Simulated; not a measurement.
# CoNiZn, PBE: a self-consistent calculation at fixed positions

Program: an electronic-structure code (development build), plane waves with its own PAW datasets. The cell is a known structure type with other elements put in, at an estimated volume. It was generated, and needn't be a real material.

## Input

Lengths are in Å, energies in eV and positions fractional. Keys for the starting density, mixing and convergence are left out.

```yaml
crystal:
  lattice:
    - [2.62842342, 0.0, 0.0]
    - [-1.31421171, 2.27628145, 0.0]
    - [0.0, 0.0, 6.43816546]
  atoms:
    - { symbol: Co, position: [0.0, 0.0, 0.0], spin: 2.25, spin_axis: [0.0, 0.0, 1.0] }
    - { symbol: Ni, position: [0.333333333, 0.666666667, 0.333333333], spin: 1.5, spin_axis: [0.84748, 0.0, 0.53082] }
    - { symbol: Zn, position: [0.666666667, 0.333333333, 0.666666667] }
kpoints:
  mp_grid: { grid: [8, 8, 3], shift: [0.0, 0.0, 0.5] }
magnetization:
  noncollinear: true
  spin_orbit: false
scf:
  occupations: { method: gaussian, width: 0.0553 }
hamiltonian:
  pseudopotentials: { kind: paw }
  xc: pbe
basis:
  ecutwfc: 420
```

## Result

The moments were held by a constraint that the input above leaves out: spin_locking {"lock_directions": true}.

- Free energy: -14284.7336 eV per cell, -4761.5779 eV per atom (its zero depends on the PAW datasets)
- Energy extrapolated to zero smearing: -14284.7303 eV per cell
- Valence electrons: 47
- k-points at the start of the run: 25
- Spin: spinor wavefunctions
- Total spin moment of the cell: about (0.3, 0.0, 1.8) μB

Electrons near each atom are the smooth valence density's integral over a sphere (radii in Å: Co 1.39, Ni 1.38, Zn 1.40). The spheres may overlap, only waves up to 11 Å⁻¹ are summed, and the values aren't ionic charges. The spin moments are the program's own, under a smooth weight round each atom that overlaps its neighbours', so an atom can show some of a neighbour's spin and they needn't add up to the total.

| Atom | Electrons | Spin moment (x, y, z), μB |
|---|---|---|
| Co 1 | 16.53 | 0.00, 0.00, 1.66 |
| Ni 2 | 17.57 | 0.32, 0.00, 0.20 |
| Zn 3 | 11.51 | 0.00, 0.00, -0.02 |

Long-wave Fourier components of the smooth valence density, as its integral over the cell times exp(-iG·r), in electrons:

| h k l | d, Å | Re | Im |
|---|---|---|---|
| 0 0 1 | 6.438 | 1.90 | -5.10 |
| 0 0 2 | 3.219 | 1.61 | 4.62 |
| 0 1 0 | 2.276 | 1.27 | 3.90 |
| 1 0 0 | 2.276 | 1.27 | -3.90 |
| 1 -1 0 | 2.276 | 1.27 | 3.90 |
| 0 1 1 | 2.146 | 27.9 | 0.00 |
| 0 1 -1 | 2.146 | 1.20 | -3.76 |
| 1 0 1 | 2.146 | 1.20 | 3.76 |
| 1 0 -1 | 2.146 | 27.9 | 0.00 |
| 1 -1 1 | 2.146 | 27.9 | 0.00 |
| 1 -1 -1 | 2.146 | 1.20 | -3.76 |
| 0 0 3 | 2.146 | 27.8 | 0.00 |
| 0 1 2 | 1.859 | 1.04 | -3.33 |
| 0 1 -2 | 1.859 | 24.7 | 0.00 |
